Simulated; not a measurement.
# O2Er2S, r2SCAN: a self-consistent calculation at fixed positions

Program: an electronic-structure code (development build), plane waves with its own PAW datasets. The cell is a known structure type with other elements put in, then strained and with its atoms displaced. It was generated, and needn't be a real material.

## Input

Lengths are in Å, energies in eV and positions fractional. Keys for the starting density, mixing and convergence are left out.

```yaml
crystal:
  lattice:
    - [3.899166, -0.065675, 0.086839]
    - [-2.006459, 3.286787, -0.00973]
    - [0.154419, 0.069175, 6.768684]
  atoms:
    - { symbol: O, position: [0.310297, 0.641131, 0.624038] }
    - { symbol: O, position: [0.680415, 0.342556, 0.371722] }
    - { symbol: Er, position: [0.342055, 0.678234, 0.278216] }
    - { symbol: Er, position: [0.694612, 0.333807, 0.711286] }
    - { symbol: S, position: [0.029234, 0.016072, 0.0186] }
kpoints:
  mp_grid: { grid: [6, 6, 3], shift: [0.5, 0.5, 0.5] }
magnetization:
  spin_polarized: false
scf:
  occupations: { method: fermi_dirac, width: 0.0472 }
  lower_state_search: standard
hamiltonian:
  pseudopotentials: { kind: paw }
  xc: r2scan
basis:
  ecutwfc: 500
```

## Result

- Free energy: -26245.8542 eV per cell, -5249.1708 eV per atom (its zero depends on the PAW datasets)
- Energy extrapolated to zero smearing: -26245.7344 eV per cell
- Valence electrons: 62
- k-points at the start of the run: 54
- Spin: not polarised

Electrons near each atom are the smooth valence density's integral over a sphere (radii in Å: O 0.95, Er 1.40, S 1.32). The spheres may overlap, only waves up to 11 Å⁻¹ are summed, and the values aren't ionic charges.

| Atom | Electrons |
|---|---|
| O 1 | 5.73 |
| O 2 | 5.71 |
| Er 3 | 19.96 |
| Er 4 | 19.99 |
| S 5 | 5.38 |

Long-wave Fourier components of the smooth valence density, as its integral over the cell times exp(-iG·r), in electrons:

| h k l | d, Å | Re | Im |
|---|---|---|---|
| 0 0 1 | 6.762 | -11.2 | -1.01 |
| 1 -1 0 | 3.394 | -19.8 | 1.23 |
| 0 0 2 | 3.381 | -25.3 | -2.64 |
| 1 0 0 | 3.291 | -14.4 | 0.86 |
| 0 1 0 | 3.252 | -17.0 | -0.08 |
| 1 -1 1 | 3.068 | 27.3 | -1.74 |
| 1 0 1 | 3.018 | -11.4 | 1.41 |
| 1 -1 -1 | 2.999 | -7.86 | 1.96 |
| 0 1 1 | 2.956 | 28.7 | -0.80 |
| 0 1 -1 | 2.906 | -10.2 | 1.94 |
| 1 0 -1 | 2.903 | 26.2 | -4.25 |
| 1 -1 2 | 2.430 | 13.1 | -0.53 |
| 1 0 2 | 2.419 | 13.6 | -1.99 |
| 0 1 2 | 2.370 | 9.16 | 0.05 |

This state isn't known to be the ground state.
